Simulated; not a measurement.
# BaTiO3, PBE0: a self-consistent calculation at fixed positions

Program: an electronic-structure code (development build), plane waves with its own PAW datasets. The cell matches entry 9014668 of the Crystallography Open Database, at 1.032 times its volume per atom.

## Input

Lengths are in Å, energies in eV and positions fractional. Keys for the starting density, mixing and convergence are left out.

```yaml
crystal:
  lattice:
    - [4.04118684, 0.0, 0.0]
    - [0.0, 4.04118684, 0.0]
    - [0.0, 0.0, 4.06483488]
  atoms:
    - { symbol: Ba, position: [0.0, 0.0, 0.0] }
    - { symbol: Ti, position: [0.5, 0.5, 0.5021], spin: 1.0 }
    - { symbol: O, position: [0.5, 0.5, 0.9847] }
    - { symbol: O, position: [0.5, 0.0, 0.513] }
    - { symbol: O, position: [0.0, 0.5, 0.513] }
kpoints:
  mp_grid: { grid: [3, 3, 3], shift: [0, 0, 0] }
magnetization:
  spin_polarized: true
scf:
  occupations: { method: fermi_dirac }
hamiltonian:
  pseudopotentials: { kind: paw }
  xc: pbe0
basis:
  ecutwfc: 420
```

## Result

The hybrid ran on the mesh above. Its free energy and density were then corrected to a 5×5×5 mesh, by adding the change that a PBE run showed between the two meshes.

- Free energy: -10162.8053 eV per cell, -2032.5611 eV per atom (its zero depends on the PAW datasets)
- Valence electrons: 40
- k-points at the start of the run: 6
- Spin: collinear, with every site's spin moment under 0.01 μB

Electrons near each atom are the smooth valence density's integral over a sphere (radii in Å: Ba 1.40, Ti 1.40, O 0.95). The spheres may overlap, only waves up to 11 Å⁻¹ are summed, and the values aren't ionic charges.

| Atom | Electrons |
|---|---|
| Ba 1 | 7.40 |
| Ti 2 | 11.42 |
| O 3 | 5.72 |
| O 4 | 5.73 |
| O 5 | 5.73 |

Long-wave Fourier components of the smooth valence density, as its integral over the cell times exp(-iG·r), in electrons:

| h k l | d, Å | Re | Im |
|---|---|---|---|
| 0 0 1 | 4.065 | -8.47 | 1.49 |
| 0 1 0 | 4.041 | -8.48 | 0.00 |
| 1 0 0 | 4.041 | -8.48 | 0.00 |
| 0 1 1 | 2.866 | 5.54 | -0.53 |
| 0 1 -1 | 2.866 | 5.54 | 0.53 |
| 1 0 1 | 2.866 | 5.54 | -0.53 |
| 1 0 -1 | 2.866 | 5.54 | 0.53 |
| 1 1 0 | 2.858 | 5.49 | 0.00 |
| 1 -1 0 | 2.858 | 5.49 | 0.00 |
| 1 1 1 | 2.338 | 7.25 | -0.16 |
| 1 1 -1 | 2.338 | 7.25 | 0.16 |
| 1 -1 1 | 2.338 | 7.25 | -0.16 |
| 1 -1 -1 | 2.338 | 7.25 | 0.16 |
| 0 0 2 | 2.032 | 15.0 | -0.54 |

This state isn't known to be the ground state. A hybrid can settle in a wrong state on a partly filled d or f shell, so these values are doubtful.
